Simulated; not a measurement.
# SrCu4As2, PBE: a self-consistent calculation at fixed positions

Program: an electronic-structure code (development build), plane waves with its own PAW datasets. The cell is a crystal's, with a point defect. It was generated, and needn't be a real material.

## Input

Lengths are in Å, energies in eV and positions fractional. Keys for the starting density, mixing and convergence are left out.

```yaml
crystal:
  lattice:
    - [2.015279, 3.521977, 0.006691]
    - [-2.00302, 3.514899, 0.007224]
    - [-0.005078, -2.330684, 7.561708]
  atoms:
    - { symbol: Sr, position: [0.981846, 0.043864, 0.98379] }
    - { symbol: Cu, position: [0.29167, 0.290198, 0.720621] }
    - { symbol: As, position: [0.827195, 0.659982, 0.255033] }
    - { symbol: As, position: [0.146416, 0.147724, 0.416251] }
    - { symbol: Cu, position: [0.825002, 0.843967, 0.55973] }
    - { symbol: Cu, position: [0.419516, 0.473399, 0.301705] }
    - { symbol: Cu, position: [0.561959, 0.568499, 0.682433] }
kpoints:
  mp_grid: { grid: [5, 5, 3], shift: [0.5, 0.5, 0.0] }
magnetization:
  spin_polarized: false
scf:
  occupations: { method: fermi_dirac }
  lower_state_search: "off"
hamiltonian:
  pseudopotentials: { kind: paw }
  xc: pbe
basis:
  ecutwfc: 420
```

## Result

- Free energy: -39754.2258 eV per cell, -5679.1751 eV per atom (its zero depends on the PAW datasets)
- Energy extrapolated to zero smearing: -39754.1740 eV per cell
- Valence electrons: 116
- k-points at the start of the run: 38
- Spin: not polarised

Electrons near each atom are the smooth valence density's integral over a sphere (radii in Å: Sr 1.40, Cu 1.40, As 1.40). The spheres may overlap, only waves up to 11 Å⁻¹ are summed, and the values aren't ionic charges.

| Atom | Electrons |
|---|---|
| Sr 1 | 8.16 |
| Cu 2 | 19.17 |
| As 3 | 14.84 |
| As 4 | 14.56 |
| Cu 5 | 19.01 |
| Cu 6 | 19.27 |
| Cu 7 | 19.00 |

Long-wave Fourier components of the smooth valence density, as its integral over the cell times exp(-iG·r), in electrons:

| h k l | d, Å | Re | Im |
|---|---|---|---|
| 0 0 1 | 7.566 | -37.3 | 3.83 |
| 0 0 2 | 3.783 | -26.6 | -7.14 |
| 1 1 -1 | 3.475 | 8.70 | 0.70 |
| 1 0 0 | 3.455 | -7.66 | -1.14 |
| 0 1 0 | 3.445 | -18.7 | 0.80 |
| 1 1 0 | 3.364 | -6.87 | 7.17 |
| 1 0 -1 | 3.338 | 1.35 | 7.05 |
| 0 1 -1 | 3.329 | -3.68 | -9.19 |
| 1 1 -2 | 2.985 | -2.27 | -9.04 |
| 1 0 1 | 2.978 | 5.43 | -11.2 |
| 0 1 1 | 2.972 | 8.62 | -1.19 |
| 1 1 1 | 2.786 | 8.90 | -8.88 |
| 1 0 -2 | 2.767 | 11.1 | 6.56 |
| 0 1 -2 | 2.761 | 25.1 | 3.56 |

This state isn't known to be the ground state.
